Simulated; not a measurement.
# ThAu2In, a composed functional: a self-consistent calculation at fixed positions

Program: an electronic-structure code (development build), plane waves with its own PAW datasets. The cell is strained, with displaced atoms. It was generated, and needn't be a real material.

## Input

Lengths are in Å, energies in eV and positions fractional. Keys for the starting density, mixing and convergence are left out.

```yaml
crystal:
  lattice:
    - [-0.075485, 3.503532, 3.515089]
    - [3.589587, 0.084248, 3.355356]
    - [3.694517, 3.448729, -0.020682]
  atoms:
    - { symbol: Th, position: [0.516637, 0.482931, 0.494826] }
    - { symbol: Au, position: [0.250597, 0.255879, 0.237895] }
    - { symbol: Au, position: [0.74081, 0.760906, 0.734555] }
    - { symbol: In, position: [0.017957, 0.007367, 0.991455] }
kpoints:
  mp_grid: { grid: [4, 5, 5], shift: [0.0, 0.0, 0.5] }
magnetization:
  spin_polarized: false
scf:
  occupations: { method: fermi_dirac, width: 0.0155 }
  lower_state_search: "off"
hamiltonian:
  pseudopotentials: { kind: paw }
  xc: { exchange: b88, correlation: lyp }
basis:
  ecutwfc: 420
```

## Result

- Free energy: -45233.3370 eV per cell, -11308.3343 eV per atom (its zero depends on the PAW datasets)
- Energy extrapolated to zero smearing: -45233.3365 eV per cell
- Valence electrons: 63
- k-points at the start of the run: 51
- Spin: not polarised

Electrons near each atom are the smooth valence density's integral over a sphere (radii in Å: Th 1.40, Au 1.40, In 1.40). The spheres may overlap, only waves up to 11 Å⁻¹ are summed, and the values aren't ionic charges.

| Atom | Electrons |
|---|---|
| Th 1 | 8.62 |
| Au 2 | 18.01 |
| Au 3 | 18.03 |
| In 4 | 11.56 |

Long-wave Fourier components of the smooth valence density, as its integral over the cell times exp(-iG·r), in electrons:

| h k l | d, Å | Re | Im |
|---|---|---|---|
| 1 0 0 | 4.170 | 2.23 | -0.43 |
| 0 0 1 | 4.077 | 2.90 | 0.28 |
| 1 1 1 | 4.057 | 3.92 | -1.16 |
| 0 1 0 | 3.923 | 3.80 | -1.10 |
| 0 1 1 | 3.676 | -13.1 | -0.08 |
| 1 1 0 | 3.440 | -12.9 | -0.64 |
| 1 0 1 | 3.432 | -12.7 | -3.83 |
| 1 0 -1 | 2.578 | 29.1 | -2.64 |
| 1 1 2 | 2.521 | 28.2 | 2.73 |
| 1 -1 0 | 2.496 | 27.9 | 0.63 |
| 2 1 1 | 2.481 | 27.6 | 0.18 |
| 1 2 1 | 2.450 | 27.3 | -0.46 |
| 0 1 -1 | 2.382 | 26.1 | -2.99 |
| 1 -1 -1 | 2.224 | 4.41 | -0.24 |

This state isn't known to be the ground state.
